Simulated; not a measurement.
# F12Sb2Ba, r2SCAN: a self-consistent calculation at fixed positions

Program: an electronic-structure code (development build), plane waves with its own PAW datasets. The cell matches entry 1536716 of the Crystallography Open Database, at 1.020 times its volume per atom.

## Input

Lengths are in Å, energies in eV and positions fractional. Keys for the starting density, mixing and convergence are left out.

```yaml
crystal:
  lattice:
    - [4.917919, 0.0, 0.0]
    - [-2.279267, 4.5715, 0.0]
    - [-1.545465, -3.233202, 7.911356]
  atoms:
    - { symbol: F, position: [0.297, 0.864, 0.515] }
    - { symbol: Sb, position: [0.898, 0.617, 0.395] }
    - { symbol: Sb, position: [0.578, 0.264, 0.896] }
    - { symbol: F, position: [0.18, 0.017, 0.771] }
    - { symbol: F, position: [0.797, 0.852, 0.515] }
    - { symbol: F, position: [0.477, 0.5, 0.021] }
    - { symbol: F, position: [0.633, 0.482, 0.771] }
    - { symbol: F, position: [0.679, 0.029, 0.771] }
    - { symbol: F, position: [0.999, 0.382, 0.27] }
    - { symbol: F, position: [0.501, 0.37, 0.27] }
    - { symbol: F, position: [0.522, 0.047, 0.021] }
    - { symbol: F, position: [0.953, 0.835, 0.27] }
    - { symbol: F, position: [0.975, 0.511, 0.021] }
    - { symbol: Ba, position: [0.0, 0.0, 0.0] }
    - { symbol: F, position: [0.843, 0.4, 0.515] }
kpoints:
  mp_grid: { grid: [4, 4, 3], shift: [0.0, 0.0, 0.0] }
magnetization:
  spin_polarized: false
scf:
  occupations: { method: fermi_dirac }
  lower_state_search: "off"
hamiltonian:
  pseudopotentials: { kind: paw }
  xc: r2scan
basis:
  ecutwfc: 500
```

## Result

- Free energy: -28674.4540 eV per cell, -1911.6303 eV per atom (its zero depends on the PAW datasets)
- Energy extrapolated to zero smearing: -28674.4540 eV per cell
- Valence electrons: 124
- k-points at the start of the run: 26
- Spin: not polarised

Electrons near each atom are the smooth valence density's integral over a sphere (radii in Å: F 0.96, Sb 1.40, Ba 1.40). The spheres may overlap, only waves up to 11 Å⁻¹ are summed, and the values aren't ionic charges.

| Atom | Electrons |
|---|---|
| F 1 | 6.95 |
| Sb 2 | 17.71 |
| Sb 3 | 17.54 |
| F 4 | 6.97 |
| F 5 | 6.96 |
| F 6 | 6.97 |
| F 7 | 6.94 |
| F 8 | 6.96 |
| F 9 | 6.97 |
| F 10 | 6.97 |
| F 11 | 6.99 |
| F 12 | 6.96 |
| F 13 | 6.98 |
| Ba 14 | 7.64 |
| F 15 | 6.97 |

Long-wave Fourier components of the smooth valence density, as the integral over the cell of the density times exp(-iG·r), in electrons:

| h k l | d, Å | Re | Im |
|---|---|---|---|
| 0 0 1 | 7.911 | 7.92 | -0.97 |
| 0 1 -1 | 4.508 | -5.76 | -39.6 |
| 1 0 -1 | 4.316 | -17.5 | 15.2 |
| 1 -1 0 | 4.257 | -4.98 | -34.6 |
| 0 1 0 | 4.232 | -6.59 | -4.76 |
| 1 0 0 | 4.145 | 3.68 | 24.0 |
| 0 0 2 | 3.956 | 10.9 | 21.3 |
| 1 -1 1 | 3.805 | 3.31 | -0.55 |
| 1 -1 -1 | 3.695 | 2.53 | 3.32 |
| 0 1 -2 | 3.663 | -6.31 | 15.6 |
| 1 0 -2 | 3.512 | 10.6 | 1.91 |
| 0 1 1 | 3.254 | 9.63 | -3.46 |
| 1 0 1 | 3.249 | -20.3 | -22.1 |
| 1 -1 2 | 2.950 | 3.15 | -0.17 |

This state isn't known to be the ground state.
